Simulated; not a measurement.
# K2Se4Ag6, PBE: a self-consistent calculation at fixed positions

Program: an electronic-structure code (development build), plane waves with its own PAW datasets. The cell is a known structure type with other elements put in, then strained and with its atoms displaced. It was generated, and needn't be a real material.

## Input

Lengths are in Å, energies in eV and positions fractional. Keys for the starting density, mixing and convergence are left out.

```yaml
crystal:
  lattice:
    - [-0.002717, 4.443629, 0.010089]
    - [8.272962, -2.226895, 0.004132]
    - [3.579264, -0.021486, -8.479876]
  atoms:
    - { symbol: K, position: [0.114924, 0.254159, 0.945127] }
    - { symbol: K, position: [0.839872, 0.694472, 0.05644] }
    - { symbol: Se, position: [0.258933, 0.395724, 0.285207] }
    - { symbol: Se, position: [0.84443, 0.65357, 0.683215] }
    - { symbol: Ag, position: [0.615945, 0.181953, 0.341859] }
    - { symbol: Ag, position: [0.387229, 0.800196, 0.635775] }
    - { symbol: Ag, position: [0.671765, 0.362419, 0.579568] }
    - { symbol: Ag, position: [0.3367, 0.632009, 0.405539] }
    - { symbol: Ag, position: [0.991555, 0.089428, 0.608989] }
    - { symbol: Ag, position: [0.94415, 0.917635, 0.396061] }
    - { symbol: Se, position: [0.511589, 0.054451, 0.810537] }
    - { symbol: Se, position: [0.42129, 0.979154, 0.217202] }
kpoints:
  mp_grid: { grid: [4, 3, 2], shift: [0.5, 0.5, 0.5] }
magnetization:
  spin_polarized: false
scf:
  occupations: { method: gaussian, width: 0.2128 }
  lower_state_search: "off"
hamiltonian:
  pseudopotentials: { kind: paw }
  xc: pbe
total_charge: -1
basis:
  ecutwfc: 420
```

## Result

- Free energy: -70489.7171 eV per cell, -5874.1431 eV per atom (its zero depends on the PAW datasets)
- Energy extrapolated to zero smearing: -70489.6792 eV per cell
- Valence electrons: 197
- k-points at the start of the run: 12
- Spin: not polarised

Electrons near each atom are the smooth valence density's integral over a sphere (radii in Å: K 1.40, Se 1.40, Ag 1.40). The spheres may overlap, only waves up to 11 Å⁻¹ are summed, and the values aren't ionic charges.

| Atom | Electrons |
|---|---|
| K 1 | 7.84 |
| K 2 | 7.84 |
| Se 3 | 14.99 |
| Se 4 | 15.11 |
| Ag 5 | 18.14 |
| Ag 6 | 18.17 |
| Ag 7 | 17.97 |
| Ag 8 | 18.00 |
| Ag 9 | 17.97 |
| Ag 10 | 18.12 |
| Se 11 | 15.00 |
| Se 12 | 15.15 |

Long-wave Fourier components of the smooth valence density, as its integral over the cell times exp(-iG·r), in electrons:

| h k l | d, Å | Re | Im |
|---|---|---|---|
| 0 0 1 | 8.484 | -65.9 | -4.28 |
| 0 1 0 | 7.624 | 25.5 | -0.77 |
| 0 1 1 | 7.235 | -9.12 | -3.29 |
| 0 1 -1 | 4.817 | 9.27 | -7.64 |
| 0 1 2 | 4.527 | 0.16 | 9.20 |
| 1 0 0 | 4.267 | -18.3 | 0.43 |
| 1 -1 0 | 4.265 | -12.9 | -2.00 |
| 0 0 2 | 4.242 | -19.4 | -0.50 |
| 0 2 1 | 4.127 | 19.5 | -16.3 |
| 1 -1 -1 | 3.996 | -13.0 | -2.52 |
| 1 0 1 | 3.982 | -19.7 | 3.37 |
| 0 2 0 | 3.812 | -1.14 | -11.1 |
| 1 0 -1 | 3.662 | 21.0 | -14.9 |
| 1 -1 1 | 3.649 | 11.5 | -8.71 |

This state isn't known to be the ground state.
